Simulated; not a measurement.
# IrS2Li, HSE06: a self-consistent calculation at fixed positions

Program: an electronic-structure code (development build), plane waves with its own PAW datasets. The cell is a known structure type with other elements put in, then strained and with its atoms displaced. It was generated, and needn't be a real material.

## Input

Lengths are in Å, energies in eV and positions fractional. Keys for the starting density, mixing and convergence are left out.

```yaml
crystal:
  lattice:
    - [1.809781, 3.087454, -0.069088]
    - [-1.571661, 2.949975, 0.003589]
    - [-0.126597, -0.065872, 6.121442]
  atoms:
    - { symbol: Ir, position: [0.032888, 0.952473, 0.99207], spin: 1.0 }
    - { symbol: S, position: [0.307697, 0.385665, 0.250479], spin: 0.0 }
    - { symbol: S, position: [0.686744, 0.678376, 0.756002], spin: 0.0 }
    - { symbol: Li, position: [0.924055, 0.019337, 0.479739], spin: 0.0 }
kpoints:
  mp_grid: { grid: [4, 4, 2], shift: [0, 0, 0] }
magnetization:
  spin_polarized: true
scf:
  occupations: { method: fermi_dirac }
hamiltonian:
  pseudopotentials: { kind: paw }
  xc: hse06
basis:
  ecutwfc: 420
```

## Result

The hybrid ran on the mesh above. Its free energy and density were then corrected to a 6×6×3 mesh, by adding the change that a PBE run showed between the two meshes.

- Free energy: -13948.7386 eV per cell, -3487.1846 eV per atom (its zero depends on the PAW datasets)
- Valence electrons: 32
- k-points at the start of the run: 20
- Spin: collinear, with every site's spin moment under 0.01 μB

Electrons near each atom are the smooth valence density's integral over a sphere (radii in Å: Ir 1.40, S 1.32, Li 1.40). The spheres may overlap, only waves up to 11 Å⁻¹ are summed, and the values aren't ionic charges.

| Atom | Electrons |
|---|---|
| Ir 1 | 16.01 |
| S 2 | 5.54 |
| S 3 | 5.46 |
| Li 4 | 3.04 |

Long-wave Fourier components of the smooth valence density, as its integral over the cell times exp(-iG·r), in electrons:

| h k l | d, Å | Re | Im |
|---|---|---|---|
| 0 0 1 | 6.116 | 12.4 | 0.37 |
| 0 0 2 | 3.058 | 6.48 | 1.77 |
| 1 0 0 | 3.046 | 9.52 | -1.23 |
| 1 1 0 | 3.011 | 8.99 | 2.09 |
| 0 1 0 | 2.847 | 7.89 | 3.10 |
| 1 0 -1 | 2.779 | 11.4 | -2.84 |
| 1 1 -1 | 2.722 | 3.54 | 0.60 |
| 1 1 1 | 2.681 | 10.6 | -0.28 |
| 1 0 1 | 2.678 | 3.37 | -2.38 |
| 0 1 1 | 2.607 | 3.17 | 3.67 |
| 0 1 -1 | 2.556 | 9.22 | 1.92 |
| 1 0 -2 | 2.211 | 8.87 | -1.68 |
| 1 1 -2 | 2.166 | 9.24 | -0.08 |
| 1 1 2 | 2.125 | 8.42 | 1.92 |

This state isn't known to be the ground state.
